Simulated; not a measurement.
# K4Lu2P, r2SCAN with spin-orbit coupling: a self-consistent calculation at fixed positions

Program: an electronic-structure code (development build), plane waves with its own PAW datasets. The cell is a crystal's, with a point defect. It was generated, and needn't be a real material.

## Input

Lengths are in Å, energies in eV and positions fractional. Keys for the starting density, mixing and convergence are left out.

```yaml
crystal:
  lattice:
    - [2.860543, 4.974006, -0.013402]
    - [-2.850386, 4.968142, 0.035195]
    - [-0.080443, -3.294095, 8.996478]
  atoms:
    - { symbol: K, position: [0.394436, 0.342007, 0.151875] }
    - { symbol: Lu, position: [0.62627, 0.652027, 0.849051] }
    - { symbol: P, position: [0.958364, 0.002444, 0.001947] }
    - { symbol: Lu, position: [0.07669, 0.041534, 0.247819] }
    - { symbol: K, position: [0.970298, 0.873791, 0.745341] }
    - { symbol: K, position: [0.181104, 0.243881, 0.643297] }
    - { symbol: K, position: [0.79109, 0.804455, 0.38217] }
kpoints:
  mp_grid: { grid: [4, 4, 2], shift: [0.0, 0.5, 0.5] }
magnetization:
  noncollinear: true
  spin_orbit: true
scf:
  occupations: { method: fermi_dirac, width: 0.0193 }
hamiltonian:
  pseudopotentials: { kind: paw_fr }
  xc: r2scan
total_charge: -1
basis:
  ecutwfc: 500
```

## Result

- Free energy: -36351.1899 eV per cell, -5193.0271 eV per atom (its zero depends on the PAW datasets)
- Energy extrapolated to zero smearing: -36351.1843 eV per cell
- Valence electrons: 92
- k-points at the start of the run: 16
- Spin: spinor wavefunctions, with every site's spin moment under 0.01 μB

Electrons near each atom are the smooth valence density's integral over a sphere (radii in Å: K 1.40, Lu 1.40, P 1.39). The spheres may overlap, only waves up to 11 Å⁻¹ are summed, and the values aren't ionic charges.

| Atom | Electrons |
|---|---|
| K 1 | 7.90 |
| Lu 2 | 22.71 |
| P 3 | 4.86 |
| Lu 4 | 23.20 |
| K 5 | 8.16 |
| K 6 | 7.91 |
| K 7 | 7.91 |

Long-wave Fourier components of the smooth valence density, as its integral over the cell times exp(-iG·r), in electrons:

| h k l | d, Å | Re | Im |
|---|---|---|---|
| 0 0 1 | 9.003 | 12.0 | -2.14 |
| 1 1 -1 | 4.885 | 1.49 | 6.86 |
| 0 1 0 | 4.881 | 15.4 | 10.4 |
| 1 0 0 | 4.864 | 13.3 | 3.55 |
| 1 0 -1 | 4.672 | 6.19 | 24.4 |
| 1 1 0 | 4.672 | 6.84 | -20.7 |
| 0 1 -1 | 4.620 | 11.8 | 29.3 |
| 0 0 2 | 4.501 | -33.4 | 12.3 |
| 0 1 1 | 4.023 | -24.9 | -16.8 |
| 1 1 -2 | 3.995 | -30.6 | 17.3 |
| 1 0 1 | 3.971 | -26.6 | -12.1 |
| 1 0 -2 | 3.675 | 12.4 | 16.9 |
| 1 1 1 | 3.666 | 13.6 | -21.8 |
| 0 1 -2 | 3.618 | 14.9 | 5.65 |

A later search on this cell and these settings reached a state 15 meV per atom lower, so the state above isn't the ground state.
